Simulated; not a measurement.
# V4Co4B4, a composed functional: a self-consistent calculation at fixed positions

Program: an electronic-structure code (development build), plane waves with its own PAW datasets. The cell is a known structure type with other elements put in, at an estimated volume. It was generated, and needn't be a real material.

## Input

Lengths are in Å, energies in eV and positions fractional. Keys for the starting density, mixing and convergence are left out.

```yaml
crystal:
  lattice:
    - [5.453348, 0.0, 0.0]
    - [0.0, 3.294212, 0.0]
    - [0.0, 0.0, 6.279924]
  atoms:
    - { symbol: V, position: [0.025, 0.25, 0.82161] }
    - { symbol: V, position: [0.475, 0.75, 0.32161] }
    - { symbol: V, position: [0.525, 0.25, 0.67839] }
    - { symbol: V, position: [0.975, 0.75, 0.17839] }
    - { symbol: Co, position: [0.14461, 0.25, 0.4399] }
    - { symbol: Co, position: [0.35539, 0.75, 0.9399] }
    - { symbol: Co, position: [0.64461, 0.25, 0.0601] }
    - { symbol: Co, position: [0.85539, 0.75, 0.5601] }
    - { symbol: B, position: [0.2666, 0.25, 0.1243] }
    - { symbol: B, position: [0.2334, 0.75, 0.6243] }
    - { symbol: B, position: [0.7666, 0.25, 0.3757] }
    - { symbol: B, position: [0.7334, 0.75, 0.8757] }
kpoints:
  mp_grid: { grid: [4, 6, 3], shift: [0.0, 0.5, 0.5] }
magnetization:
  spin_polarized: false
scf:
  occupations: { method: gaussian, width: 0.061 }
  lower_state_search: "off"
hamiltonian:
  pseudopotentials: { kind: paw }
  xc:
    exchange: { pbe: { weight: 1.0, kappa: 0.501, mu: 0.1158 } }
    correlation: { pbe: { weight: 1.0, beta: 0.0837 } }
basis:
  ecutwfc: 420
```

## Result

- Free energy: -32431.9531 eV per cell, -2702.6628 eV per atom (its zero depends on the PAW datasets)
- Energy extrapolated to zero smearing: -32431.9410 eV per cell
- Valence electrons: 132
- k-points at the start of the run: 18
- Spin: not polarised

Electrons near each atom are the smooth valence density's integral over a sphere (radii in Å: V 1.40, Co 1.39, B 1.15). The spheres may overlap, only waves up to 11 Å⁻¹ are summed, and the values aren't ionic charges.

| Atom | Electrons |
|---|---|
| V 1 | 12.71 |
| V 2 | 12.71 |
| V 3 | 12.71 |
| V 4 | 12.71 |
| Co 5 | 17.72 |
| Co 6 | 17.72 |
| Co 7 | 17.72 |
| Co 8 | 17.72 |
| B 9 | 3.13 |
| B 10 | 3.13 |
| B 11 | 3.13 |
| B 12 | 3.13 |

Long-wave Fourier components of the smooth valence density, as its integral over the cell times exp(-iG·r), in electrons:

| h k l | d, Å | Re | Im |
|---|---|---|---|
| 1 0 1 | 4.117 | -16.1 | 0.00 |
| 1 0 -1 | 4.117 | -16.1 | 0.00 |
| 0 0 2 | 3.140 | 16.2 | 0.00 |
| 0 1 1 | 2.917 | 7.31 | 0.00 |
| 0 1 -1 | 2.917 | -7.31 | 0.00 |
| 2 0 0 | 2.727 | 13.0 | 0.00 |
| 1 0 2 | 2.721 | 24.9 | 0.00 |
| 1 0 -2 | 2.721 | -24.9 | 0.00 |
| 1 1 1 | 2.572 | 28.8 | 0.00 |
| 1 1 -1 | 2.572 | 28.8 | 0.00 |
| 1 -1 1 | 2.572 | -28.8 | 0.00 |
| 1 -1 -1 | 2.572 | -28.8 | 0.00 |
| 2 0 1 | 2.501 | -7.65 | 0.00 |
| 2 0 -1 | 2.501 | 7.65 | 0.00 |

This state isn't known to be the ground state.
